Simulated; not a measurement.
# Sr2CuN2Br2, PBE: a self-consistent calculation at fixed positions

Program: an electronic-structure code (development build), plane waves with its own PAW datasets. The cell is a known structure type with other elements put in, at an estimated volume. It was generated, and needn't be a real material.

## Input

Lengths are in Å, energies in eV and positions fractional. Keys for the starting density, mixing and convergence are left out.

```yaml
crystal:
  lattice:
    - [0.0, 4.021992, 0.0]
    - [4.021992, 0.0, 0.0]
    - [2.010996, 2.010996, -8.634535]
  atoms:
    - { symbol: Sr, position: [0.395, 0.395, 0.21] }
    - { symbol: Sr, position: [0.605, 0.605, 0.79] }
    - { symbol: Cu, position: [0.0, 0.0, 0.0] }
    - { symbol: "N", position: [0.5, 0.0, 0.0] }
    - { symbol: "N", position: [0.0, 0.5, 0.0] }
    - { symbol: Br, position: [0.147, 0.147, 0.706] }
    - { symbol: Br, position: [0.853, 0.853, 0.294] }
kpoints:
  mp_grid: { grid: [5, 5, 2], shift: [0.5, 0.5, 0.0] }
magnetization:
  spin_polarized: false
scf:
  occupations: { method: cold, width: 0.0935 }
  lower_state_search: "off"
hamiltonian:
  pseudopotentials: { kind: paw }
  xc: pbe
basis:
  ecutwfc: 420
```

## Result

- Free energy: -20051.3488 eV per cell, -2864.4784 eV per atom (its zero depends on the PAW datasets)
- Energy extrapolated to zero smearing: -20051.3512 eV per cell
- Valence electrons: 63
- k-points at the start of the run: 18
- Spin: not polarised

Electrons near each atom are the smooth valence density's integral over a sphere (radii in Å: Sr 1.40, Cu 1.40, N 1.02, Br 1.40). The spheres may overlap, only waves up to 11 Å⁻¹ are summed, and the values aren't ionic charges.

| Atom | Electrons |
|---|---|
| Sr 1 | 8.13 |
| Sr 2 | 8.13 |
| Cu 3 | 19.09 |
| N 4 | 4.64 |
| N 5 | 4.64 |
| Br 6 | 6.27 |
| Br 7 | 6.27 |

Long-wave Fourier components of the smooth valence density, as its integral over the cell times exp(-iG·r), in electrons:

| h k l | d, Å | Re | Im |
|---|---|---|---|
| 0 0 1 | 8.634 | 29.0 | 0.00 |
| 0 0 2 | 4.317 | 5.61 | 0.00 |
| 0 1 0 | 3.917 | 11.4 | 0.00 |
| 0 1 1 | 3.917 | 11.4 | 0.00 |
| 1 0 0 | 3.917 | 11.4 | 0.00 |
| 1 0 1 | 3.917 | 11.4 | 0.00 |
| 0 1 2 | 3.297 | 12.7 | 0.00 |
| 0 1 -1 | 3.297 | 12.7 | 0.00 |
| 1 0 2 | 3.297 | 12.7 | 0.00 |
| 1 0 -1 | 3.297 | 12.7 | 0.00 |
| 0 0 3 | 2.878 | 18.4 | 0.00 |
| 1 1 1 | 2.844 | 21.4 | 0.00 |
| 1 -1 0 | 2.844 | 21.4 | 0.00 |
| 1 1 0 | 2.701 | 8.28 | 0.00 |

This state isn't known to be the ground state.
